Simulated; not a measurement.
# Ca2Tb2F12, a composed functional: a self-consistent calculation at fixed positions

Program: an electronic-structure code (development build), plane waves with its own PAW datasets. The cell matches entry 2100002 of the Crystallography Open Database, at 1.048 times its volume per atom.

## Input

Lengths are in Å, energies in eV and positions fractional. Keys for the starting density, mixing and convergence are left out.

```yaml
crystal:
  lattice:
    - [5.352388, 0.0, 0.0]
    - [0.0, 5.352388, 0.0]
    - [0.0, 0.0, 7.831636]
  atoms:
    - { symbol: Ca, position: [0.0, 0.0, 0.5] }
    - { symbol: Ca, position: [0.0, 0.0, 0.0] }
    - { symbol: Tb, position: [0.5, 0.5, 0.75] }
    - { symbol: Tb, position: [0.5, 0.5, 0.25] }
    - { symbol: F, position: [0.2103, 0.255, 0.3184] }
    - { symbol: F, position: [0.745, 0.2103, 0.8184] }
    - { symbol: F, position: [0.7897, 0.745, 0.3184] }
    - { symbol: F, position: [0.255, 0.7897, 0.8184] }
    - { symbol: F, position: [0.7897, 0.745, 0.6816] }
    - { symbol: F, position: [0.255, 0.7897, 0.1816] }
    - { symbol: F, position: [0.2103, 0.255, 0.6816] }
    - { symbol: F, position: [0.745, 0.2103, 0.1816] }
    - { symbol: F, position: [0.344, 0.6769, 0.5] }
    - { symbol: F, position: [0.3231, 0.344, 0.0] }
    - { symbol: F, position: [0.656, 0.3231, 0.5] }
    - { symbol: F, position: [0.6769, 0.656, 0.0] }
kpoints:
  mp_grid: { grid: [4, 4, 3], shift: [0.0, 0.0, 0.5] }
magnetization:
  spin_polarized: false
scf:
  occupations: { method: fermi_dirac }
  lower_state_search: "off"
hamiltonian:
  pseudopotentials: { kind: paw }
  xc: { exchange: b88, correlation: pbe }
basis:
  ecutwfc: 420
```

## Result

- Free energy: -33319.1990 eV per cell, -2082.4499 eV per atom (its zero depends on the PAW datasets)
- Energy extrapolated to zero smearing: -33318.3732 eV per cell
- Valence electrons: 142
- k-points at the start of the run: 12
- Spin: not polarised

Electrons near each atom are the smooth valence density's integral over a sphere (radii in Å: Ca 1.40, Tb 1.40, F 0.96). The spheres may overlap, only waves up to 11 Å⁻¹ are summed, and the values aren't ionic charges.

| Atom | Electrons |
|---|---|
| Ca 1 | 8.43 |
| Ca 2 | 8.43 |
| Tb 3 | 17.02 |
| Tb 4 | 17.02 |
| F 5 | 6.70 |
| F 6 | 6.70 |
| F 7 | 6.70 |
| F 8 | 6.70 |
| F 9 | 6.70 |
| F 10 | 6.70 |
| F 11 | 6.70 |
| F 12 | 6.70 |
| F 13 | 6.69 |
| F 14 | 6.69 |
| F 15 | 6.69 |
| F 16 | 6.69 |

Long-wave Fourier components of the smooth valence density, as its integral over the cell times exp(-iG·r), in electrons:

| h k l | d, Å | Re | Im |
|---|---|---|---|
| 0 1 0 | 5.352 | -22.9 | 0.00 |
| 1 0 0 | 5.352 | -22.9 | 0.00 |
| 0 1 1 | 4.419 | 1.52 | 0.00 |
| 0 1 -1 | 4.419 | 1.52 | 0.00 |
| 1 0 1 | 4.419 | -1.52 | 0.00 |
| 1 0 -1 | 4.419 | -1.52 | 0.00 |
| 0 0 2 | 3.916 | -21.1 | 0.00 |
| 1 1 0 | 3.785 | 45.3 | 0.00 |
| 1 -1 0 | 3.785 | 45.3 | 0.00 |
| 1 1 1 | 3.408 | 1.53 | 0.00 |
| 1 1 -1 | 3.408 | 1.53 | 0.00 |
| 1 -1 1 | 3.408 | -1.53 | 0.00 |
| 1 -1 -1 | 3.408 | -1.53 | 0.00 |
| 0 1 2 | 3.160 | 21.1 | 0.00 |

This state isn't known to be the ground state.
